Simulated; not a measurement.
# Ca2Mo2O8, PBE: a self-consistent calculation at fixed positions

Program: an electronic-structure code (development build), plane waves with its own PAW datasets. The cell is a slab in vacuum. It was generated, and needn't be a real material.

## Input

Lengths are in Å, energies in eV and positions fractional. Keys for the starting density, mixing and convergence are left out.

```yaml
crystal:
  lattice:
    - [7.643496, 0.0, 0.0]
    - [0.134264, -6.581105, 0.0]
    - [0.0, 0.0, 17.10427542]
  atoms:
    - { symbol: Ca, position: [0.944461, 0.703469, 0.43182672] }
    - { symbol: Ca, position: [0.202973, 0.209945, 0.43379122] }
    - { symbol: Mo, position: [0.451011, 0.718038, 0.42688187] }
    - { symbol: Mo, position: [0.692155, 0.206887, 0.43540006] }
    - { symbol: O, position: [0.139978, 0.328515, 0.56664623] }
    - { symbol: O, position: [0.151, 0.908001, 0.51357331] }
    - { symbol: O, position: [0.248976, 0.558624, 0.42221454] }
    - { symbol: O, position: [0.743906, 0.971789, 0.47502893] }
    - { symbol: O, position: [0.503252, 0.298547, 0.48119557] }
    - { symbol: O, position: [0.506997, 0.725056, 0.53683256] }
    - { symbol: O, position: [0.883735, 0.370257, 0.44633919] }
    - { symbol: O, position: [0.892866, 0.650257, 0.57778546] }
kpoints:
  mp_grid: { grid: [3, 3, 1], shift: [0.0, 0.5, 0.0] }
magnetization:
  spin_polarized: false
scf:
  occupations: { method: fermi_dirac }
hamiltonian:
  pseudopotentials: { kind: paw }
  xc: pbe
basis:
  ecutwfc: 420
efield:
  axis: 3
  dipole_correction: true
```

## Result

- Free energy: -18070.8879 eV per cell, -1505.9073 eV per atom (its zero depends on the PAW datasets)
- Energy extrapolated to zero smearing: -18070.6244 eV per cell
- Valence electrons: 96
- k-points at the start of the run: 5
- Spin: not polarised

Electrons near each atom are the smooth valence density's integral over a sphere (radii in Å: Ca 1.40, Mo 1.40, O 0.95). The spheres may overlap, only waves up to 11 Å⁻¹ are summed, and the values aren't ionic charges.

| Atom | Electrons |
|---|---|
| Ca 1 | 8.43 |
| Ca 2 | 8.42 |
| Mo 3 | 12.57 |
| Mo 4 | 13.85 |
| O 5 | 5.15 |
| O 6 | 5.28 |
| O 7 | 5.61 |
| O 8 | 5.69 |
| O 9 | 5.66 |
| O 10 | 5.35 |
| O 11 | 5.65 |
| O 12 | 5.12 |

Long-wave Fourier components of the smooth valence density, as its integral over the cell times exp(-iG·r), in electrons:

| h k l | d, Å | Re | Im |
|---|---|---|---|
| 0 0 1 | 17.104 | -87.7 | -18.3 |
| 0 0 2 | 8.552 | 65.5 | 31.2 |
| 1 0 0 | 7.642 | -1.37 | 1.04 |
| 1 0 1 | 6.977 | 2.29 | 3.37 |
| 1 0 -1 | 6.977 | 0.67 | -5.73 |
| 0 1 0 | 6.581 | -7.01 | 1.89 |
| 0 1 1 | 6.142 | 3.58 | -0.74 |
| 0 1 -1 | 6.142 | 7.44 | -1.99 |
| 0 0 3 | 5.701 | -36.6 | -36.2 |
| 1 0 2 | 5.698 | -3.78 | -5.72 |
| 1 0 -2 | 5.698 | -0.09 | 8.98 |
| 0 1 2 | 5.216 | 2.40 | -1.06 |
| 0 1 -2 | 5.216 | -5.37 | 1.11 |
| 1 1 0 | 5.038 | 0.47 | 2.31 |

This state isn't known to be the ground state.
